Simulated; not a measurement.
# Se4Ca2Ag2, PBE0: a self-consistent calculation at fixed positions

Program: an electronic-structure code (development build), plane waves with its own PAW datasets. The cell is a known structure type with other elements put in, at an estimated volume. It was generated, and needn't be a real material.

## Input

Lengths are in Å, energies in eV and positions fractional. Keys for the starting density, mixing and convergence are left out.

```yaml
crystal:
  lattice:
    - [0.0, 7.951003, 0.0]
    - [7.951003, 0.0, 0.0]
    - [3.975501, 3.975501, -6.17915]
  atoms:
    - { symbol: Se, position: [0.77, 0.77, 0.46] }
    - { symbol: Se, position: [0.52, 0.02, 0.96] }
    - { symbol: Ca, position: [0.0, 0.0, 0.0] }
    - { symbol: Ca, position: [0.75, 0.25, 0.5] }
    - { symbol: Ag, position: [0.54, 0.54, 0.92] }
    - { symbol: Ag, position: [0.29, 0.79, 0.42] }
    - { symbol: Se, position: [0.23, 0.23, 0.54] }
    - { symbol: Se, position: [0.98, 0.48, 0.04] }
kpoints:
  mp_grid: { grid: [2, 2, 2], shift: [0, 0, 0] }
magnetization:
  spin_polarized: false
scf:
  occupations: { method: fermi_dirac, width: 0.1063 }
hamiltonian:
  pseudopotentials: { kind: paw }
  xc: pbe0
basis:
  ecutwfc: 420
```

## Result

The hybrid ran on the mesh above. Its free energy and density were then corrected to a 3×3×3 mesh, by adding the change that a PBE run showed between the two meshes.

- Free energy: -40703.6655 eV per cell, -5087.9582 eV per atom (its zero depends on the PAW datasets)
- Valence electrons: 122
- k-points at the start of the run: 4
- Spin: not polarised

Electrons near each atom are the smooth valence density's integral over a sphere (radii in Å: Se 1.40, Ca 1.40, Ag 1.40). The spheres may overlap, only waves up to 11 Å⁻¹ are summed, and the values aren't ionic charges.

| Atom | Electrons |
|---|---|
| Se 1 | 14.82 |
| Se 2 | 14.82 |
| Ca 3 | 8.24 |
| Ca 4 | 8.24 |
| Ag 5 | 17.70 |
| Ag 6 | 17.70 |
| Se 7 | 14.76 |
| Se 8 | 14.76 |

Long-wave Fourier components of the smooth valence density, as its integral over the cell times exp(-iG·r), in electrons:

| h k l | d, Å | Re | Im |
|---|---|---|---|
| 0 1 0 | 6.687 | -0.40 | 8.99 |
| 1 0 0 | 6.687 | -8.99 | -0.40 |
| 0 1 1 | 6.687 | -0.40 | -8.99 |
| 1 0 1 | 6.687 | -8.99 | 0.40 |
| 1 1 0 | 4.159 | -10.2 | -14.6 |
| 1 -1 1 | 4.159 | -10.2 | 14.6 |
| 1 -1 -1 | 4.159 | -10.2 | -14.6 |
| 1 1 2 | 4.159 | -10.2 | 14.6 |
| 0 2 1 | 3.975 | 93.9 | 0.00 |
| 2 0 1 | 3.975 | 93.9 | 0.00 |
| 0 1 -1 | 3.658 | -22.9 | -3.48 |
| 1 0 -1 | 3.658 | -3.48 | 22.9 |
| 0 1 2 | 3.658 | -22.9 | 3.48 |
| 1 0 2 | 3.658 | -3.48 | -22.9 |

This state isn't known to be the ground state.
